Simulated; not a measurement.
# Ba4Bi4Zn2, PBE: a self-consistent calculation at fixed positions

Program: an electronic-structure code (development build), plane waves with its own PAW datasets. The cell is a crystal's, with a point defect. It was generated, and needn't be a real material.

## Input

Lengths are in Å, energies in eV and positions fractional. Keys for the starting density, mixing and convergence are left out.

```yaml
crystal:
  lattice:
    - [0.007437, -0.013846, 7.230176]
    - [7.279287, -3.616193, 3.629711]
    - [7.330441, 3.731484, -3.614684]
  atoms:
    - { symbol: Ba, position: [0.289691, 0.067855, 0.657269] }
    - { symbol: Bi, position: [0.717716, 0.919296, 0.347844] }
    - { symbol: Ba, position: [0.196891, 0.66681, 0.068659] }
    - { symbol: Ba, position: [0.802617, 0.340083, 0.927045] }
    - { symbol: Bi, position: [0.290024, 0.819745, 0.405019] }
    - { symbol: Bi, position: [0.702008, 0.177868, 0.589858] }
    - { symbol: Ba, position: [0.211039, 0.395401, 0.823578] }
    - { symbol: Bi, position: [0.791513, 0.592713, 0.17482] }
    - { symbol: Zn, position: [0.238292, 0.501462, 0.502456] }
    - { symbol: Zn, position: [0.740997, 0.507559, 0.49705] }
kpoints:
  mp_grid: { grid: [4, 3, 3], shift: [0.5, 0.5, 0.0] }
magnetization:
  spin_polarized: false
scf:
  occupations: { method: fermi_dirac }
  lower_state_search: "off"
hamiltonian:
  pseudopotentials: { kind: paw }
  xc: pbe
basis:
  ecutwfc: 420
```

## Result

- Free energy: -80025.3214 eV per cell, -8002.5321 eV per atom (its zero depends on the PAW datasets)
- Energy extrapolated to zero smearing: -80025.2191 eV per cell
- Valence electrons: 124
- k-points at the start of the run: 18
- Spin: not polarised

Electrons near each atom are the smooth valence density's integral over a sphere (radii in Å: Ba 1.40, Bi 1.40, Zn 1.40). The spheres may overlap, only waves up to 11 Å⁻¹ are summed, and the values aren't ionic charges.

| Atom | Electrons |
|---|---|
| Ba 1 | 7.35 |
| Bi 2 | 12.72 |
| Ba 3 | 7.35 |
| Ba 4 | 7.37 |
| Bi 5 | 12.85 |
| Bi 6 | 12.87 |
| Ba 7 | 7.47 |
| Bi 8 | 12.89 |
| Zn 9 | 11.21 |
| Zn 10 | 11.21 |

Long-wave Fourier components of the smooth valence density, as its integral over the cell times exp(-iG·r), in electrons:

| h k l | d, Å | Re | Im |
|---|---|---|---|
| 0 1 1 | 7.304 | 24.8 | -0.41 |
| 0 0 1 | 6.596 | -32.4 | -9.09 |
| 0 1 0 | 6.512 | -17.3 | 6.40 |
| 1 1 0 | 6.485 | -0.28 | 0.37 |
| 1 0 -1 | 6.474 | 0.32 | -0.05 |
| 1 1 -1 | 5.159 | -2.65 | -10.5 |
| 1 0 0 | 5.138 | -1.35 | 10.3 |
| 1 0 -2 | 4.233 | -9.01 | -2.30 |
| 1 1 1 | 4.228 | -9.73 | 0.91 |
| 1 2 0 | 4.194 | 11.0 | 3.99 |
| 1 -1 -1 | 4.178 | 9.99 | -2.54 |
| 0 1 2 | 4.087 | -26.2 | 5.77 |
| 1 2 1 | 4.043 | 0.76 | -0.85 |
| 1 -1 -2 | 4.035 | 1.32 | 0.59 |

This state isn't known to be the ground state.
